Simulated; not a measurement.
# Ag2Te4Ga2, r2SCAN: a self-consistent calculation at fixed positions

Program: an electronic-structure code (development build), plane waves with its own PAW datasets. The cell is strained, with displaced atoms. It was generated, and needn't be a real material.

## Input

Lengths are in Å, energies in eV and positions fractional. Keys for the starting density, mixing and convergence are left out.

```yaml
crystal:
  lattice:
    - [-0.249027, 6.280433, -0.194936]
    - [6.631162, -0.249027, 0.015665]
    - [3.176195, 3.200781, -6.166841]
  atoms:
    - { symbol: Ag, position: [0.008294, 0.005379, 0.016971] }
    - { symbol: Ag, position: [0.718725, 0.26088, 0.504065] }
    - { symbol: Te, position: [0.362874, 0.35672, 0.766724] }
    - { symbol: Te, position: [0.622053, 0.110885, 0.258147] }
    - { symbol: Te, position: [0.900666, 0.86843, 0.740153] }
    - { symbol: Te, position: [0.145129, 0.633955, 0.234816] }
    - { symbol: Ga, position: [0.501598, 0.496562, 0.995135] }
    - { symbol: Ga, position: [0.224206, 0.753544, 0.518269] }
kpoints:
  mp_grid: { grid: [4, 3, 3], shift: [0.5, 0.0, 0.5] }
magnetization:
  spin_polarized: false
scf:
  occupations: { method: fermi_dirac }
  lower_state_search: "off"
hamiltonian:
  pseudopotentials: { kind: paw }
  xc: r2scan
basis:
  ecutwfc: 500
```

## Result

- Free energy: -50769.3049 eV per cell, -6346.1631 eV per atom (its zero depends on the PAW datasets)
- Energy extrapolated to zero smearing: -50769.3032 eV per cell
- Valence electrons: 128
- k-points at the start of the run: 18
- Spin: not polarised

Electrons near each atom are the smooth valence density's integral over a sphere (radii in Å: Ag 1.40, Te 1.40, Ga 1.40). The spheres may overlap, only waves up to 11 Å⁻¹ are summed, and the values aren't ionic charges.

| Atom | Electrons |
|---|---|
| Ag 1 | 18.20 |
| Ag 2 | 18.10 |
| Te 3 | 14.23 |
| Te 4 | 14.16 |
| Te 5 | 14.19 |
| Te 6 | 14.11 |
| Ga 7 | 11.81 |
| Ga 8 | 11.95 |

Long-wave Fourier components of the smooth valence density, as the integral over the cell of the density times exp(-iG·r), in electrons:

| h k l | d, Å | Re | Im |
|---|---|---|---|
| 0 0 1 | 6.069 | 1.16 | 0.25 |
| 0 1 0 | 5.812 | 6.60 | -5.40 |
| 0 1 1 | 5.806 | 4.39 | 1.52 |
| 1 0 1 | 5.706 | 8.20 | -7.42 |
| 1 0 0 | 5.428 | 4.52 | 0.76 |
| 1 -1 0 | 4.732 | 0.49 | -8.05 |
| 1 1 1 | 4.381 | -0.24 | -5.08 |
| 1 -1 1 | 3.820 | 53.1 | 47.0 |
| 1 -1 -1 | 3.649 | 43.0 | -35.5 |
| 1 1 2 | 3.625 | 47.4 | -46.7 |
| 1 0 2 | 3.497 | 0.65 | -1.88 |
| 1 1 0 | 3.483 | 47.0 | 43.7 |
| 0 1 -1 | 3.453 | 1.98 | 5.54 |
| 0 1 2 | 3.450 | 7.64 | -9.33 |

This state isn't known to be the ground state.
